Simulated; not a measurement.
# Te12Au6Cl6, r2SCAN: a self-consistent calculation at fixed positions

Program: an electronic-structure code (development build), plane waves with its own PAW datasets. The cell is a slab in vacuum. It was generated, and needn't be a real material.

## Input

Lengths are in Å, energies in eV and positions fractional. Keys for the starting density, mixing and convergence are left out.

```yaml
crystal:
  lattice:
    - [6.045263, 0.0, 0.0]
    - [-0.070469, 8.948509, 0.0]
    - [0.0, 0.0, 27.41320277]
  atoms:
    - { symbol: Te, position: [0.573092, 0.95336, 0.41638922] }
    - { symbol: Te, position: [0.332303, 0.97338, 0.55029742] }
    - { symbol: Te, position: [0.094734, 0.989745, 0.68646458] }
    - { symbol: Te, position: [0.196632, 0.447821, 0.31006957] }
    - { symbol: Te, position: [0.962555, 0.46537, 0.44491728] }
    - { symbol: Te, position: [0.734329, 0.476244, 0.57971863] }
    - { symbol: Te, position: [0.194048, 0.048077, 0.31343691] }
    - { symbol: Te, position: [0.969476, 0.070624, 0.44726647] }
    - { symbol: Te, position: [0.719398, 0.079823, 0.58182364] }
    - { symbol: Te, position: [0.573298, 0.567184, 0.41525767] }
    - { symbol: Te, position: [0.332809, 0.577033, 0.55138758] }
    - { symbol: Te, position: [0.087016, 0.586239, 0.68993043] }
    - { symbol: Au, position: [0.730401, 0.760072, 0.35377551] }
    - { symbol: Au, position: [0.486075, 0.770831, 0.48618628] }
    - { symbol: Au, position: [0.268189, 0.785475, 0.62248588] }
    - { symbol: Au, position: [0.032955, 0.261897, 0.37557301] }
    - { symbol: Au, position: [0.808502, 0.280514, 0.51103823] }
    - { symbol: Au, position: [0.567526, 0.28401, 0.646001] }
    - { symbol: Cl, position: [0.157718, 0.765034, 0.38738438] }
    - { symbol: Cl, position: [0.938548, 0.771181, 0.52172218] }
    - { symbol: Cl, position: [0.698975, 0.785167, 0.65626444] }
    - { symbol: Cl, position: [0.599174, 0.247565, 0.34383406] }
    - { symbol: Cl, position: [0.370662, 0.269268, 0.4763392] }
    - { symbol: Cl, position: [0.125696, 0.285545, 0.61510306] }
kpoints:
  mp_grid: { grid: [3, 2, 1], shift: [0.0, 0.0, 0.0] }
magnetization:
  spin_polarized: false
scf:
  occupations: { method: fermi_dirac, width: 0.0321 }
  lower_state_search: "off"
hamiltonian:
  pseudopotentials: { kind: paw }
  xc: r2scan
efield:
  axis: 3
  dipole_correction: true
basis:
  ecutwfc: 500
```

## Result

- Free energy: -169417.5528 eV per cell, -7059.0647 eV per atom (its zero depends on the PAW datasets)
- Energy extrapolated to zero smearing: -169417.5261 eV per cell
- Valence electrons: 348
- k-points at the start of the run: 4
- Spin: not polarised

Electrons near each atom are the smooth valence density's integral over a sphere (radii in Å: Te 1.40, Au 1.40, Cl 1.28). The spheres may overlap, only waves up to 11 Å⁻¹ are summed, and the values aren't ionic charges.

| Atom | Electrons |
|---|---|
| Te 1 | 14.10 |
| Te 2 | 14.10 |
| Te 3 | 13.85 |
| Te 4 | 13.90 |
| Te 5 | 14.12 |
| Te 6 | 14.07 |
| Te 7 | 13.85 |
| Te 8 | 14.07 |
| Te 9 | 14.06 |
| Te 10 | 14.09 |
| Te 11 | 14.08 |
| Te 12 | 13.84 |
| Au 13 | 17.79 |
| Au 14 | 17.99 |
| Au 15 | 17.87 |
| Au 16 | 17.93 |
| Au 17 | 17.97 |
| Au 18 | 17.72 |
| Cl 19 | 6.17 |
| Cl 20 | 6.19 |
| Cl 21 | 6.12 |
| Cl 22 | 6.13 |
| Cl 23 | 6.19 |
| Cl 24 | 6.15 |

Long-wave Fourier components of the smooth valence density, as its integral over the cell times exp(-iG·r), in electrons:

| h k l | d, Å | Re | Im |
|---|---|---|---|
| 0 0 1 | 27.413 | -259 | -1.68 |
| 0 0 2 | 13.707 | 73.6 | 2.36 |
| 0 0 3 | 9.138 | 51.9 | -1.72 |
| 0 1 0 | 8.948 | 1.31 | 0.32 |
| 0 1 1 | 8.507 | -11.5 | 0.57 |
| 0 1 -1 | 8.507 | 10.5 | -1.87 |
| 0 1 2 | 7.493 | 3.85 | 0.46 |
| 0 1 -2 | 7.493 | -6.91 | 1.90 |
| 0 0 4 | 6.853 | -53.4 | 0.21 |
| 0 1 3 | 6.393 | 12.5 | -1.85 |
| 0 1 -3 | 6.393 | -6.32 | -0.21 |
| 1 0 0 | 6.045 | 5.63 | -3.99 |
| 1 0 1 | 5.903 | 12.1 | -18.4 |
| 1 0 -1 | 5.903 | 2.94 | -4.74 |

This state isn't known to be the ground state.
